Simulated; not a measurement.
# O4In2Ag2, PBE: a self-consistent calculation at fixed positions

Program: an electronic-structure code (development build), plane waves with its own PAW datasets. The cell is strained, with displaced atoms. It was generated, and needn't be a real material.

## Input

Lengths are in Å, energies in eV and positions fractional. Keys for the starting density, mixing and convergence are left out.

```yaml
crystal:
  lattice:
    - [1.686501, 2.961882, -0.023331]
    - [-1.637443, 2.933559, -0.038459]
    - [0.057276, -0.135059, 13.401062]
  atoms:
    - { symbol: O, position: [0.333987, 0.331087, 0.084515] }
    - { symbol: O, position: [0.647438, 0.67131, 0.579407] }
    - { symbol: O, position: [0.306334, 0.327875, 0.418563] }
    - { symbol: O, position: [0.665152, 0.67693, 0.918613] }
    - { symbol: In, position: [0.985303, 0.011364, 0.995745] }
    - { symbol: In, position: [0.002405, 0.972798, 0.497516] }
    - { symbol: Ag, position: [0.363095, 0.331191, 0.245493] }
    - { symbol: Ag, position: [0.673345, 0.671142, 0.744427] }
kpoints:
  mp_grid: { grid: [6, 6, 2], shift: [0.5, 0.5, 0.5] }
magnetization:
  spin_polarized: false
scf:
  occupations: { method: fermi_dirac }
  lower_state_search: "off"
hamiltonian:
  pseudopotentials: { kind: paw }
  xc: pbe
basis:
  ecutwfc: 420
```

## Result

- Free energy: -28644.3958 eV per cell, -3580.5495 eV per atom (its zero depends on the PAW datasets)
- Energy extrapolated to zero smearing: -28644.3917 eV per cell
- Valence electrons: 88
- k-points at the start of the run: 36
- Spin: not polarised

Electrons near each atom are the smooth valence density's integral over a sphere (radii in Å: O 0.95, In 1.40, Ag 1.40). The spheres may overlap, only waves up to 11 Å⁻¹ are summed, and the values aren't ionic charges.

| Atom | Electrons |
|---|---|
| O 1 | 5.59 |
| O 2 | 5.61 |
| O 3 | 5.61 |
| O 4 | 5.61 |
| In 5 | 11.49 |
| In 6 | 11.54 |
| Ag 7 | 17.88 |
| Ag 8 | 17.86 |

Long-wave Fourier components of the smooth valence density, as the integral over the cell of the density times exp(-iG·r), in electrons:

| h k l | d, Å | Re | Im |
|---|---|---|---|
| 0 0 1 | 13.399 | -0.22 | -0.04 |
| 0 0 2 | 6.699 | -0.08 | -1.29 |
| 0 0 3 | 4.466 | -0.22 | 0.33 |
| 0 0 4 | 3.350 | 34.4 | 4.88 |
| 1 1 0 | 2.947 | -6.05 | 2.05 |
| 1 0 0 | 2.916 | -7.78 | 1.53 |
| 1 1 -1 | 2.891 | -28.6 | 2.44 |
| 0 1 0 | 2.874 | -5.59 | 0.90 |
| 1 1 1 | 2.866 | 29.0 | -1.67 |
| 1 0 -1 | 2.851 | 27.1 | -1.21 |
| 1 0 1 | 2.848 | -27.6 | 2.54 |
| 0 1 -1 | 2.821 | 28.7 | -2.63 |
| 0 1 1 | 2.800 | -28.1 | -1.86 |
| 1 1 -2 | 2.718 | 19.4 | -0.84 |

This state isn't known to be the ground state.
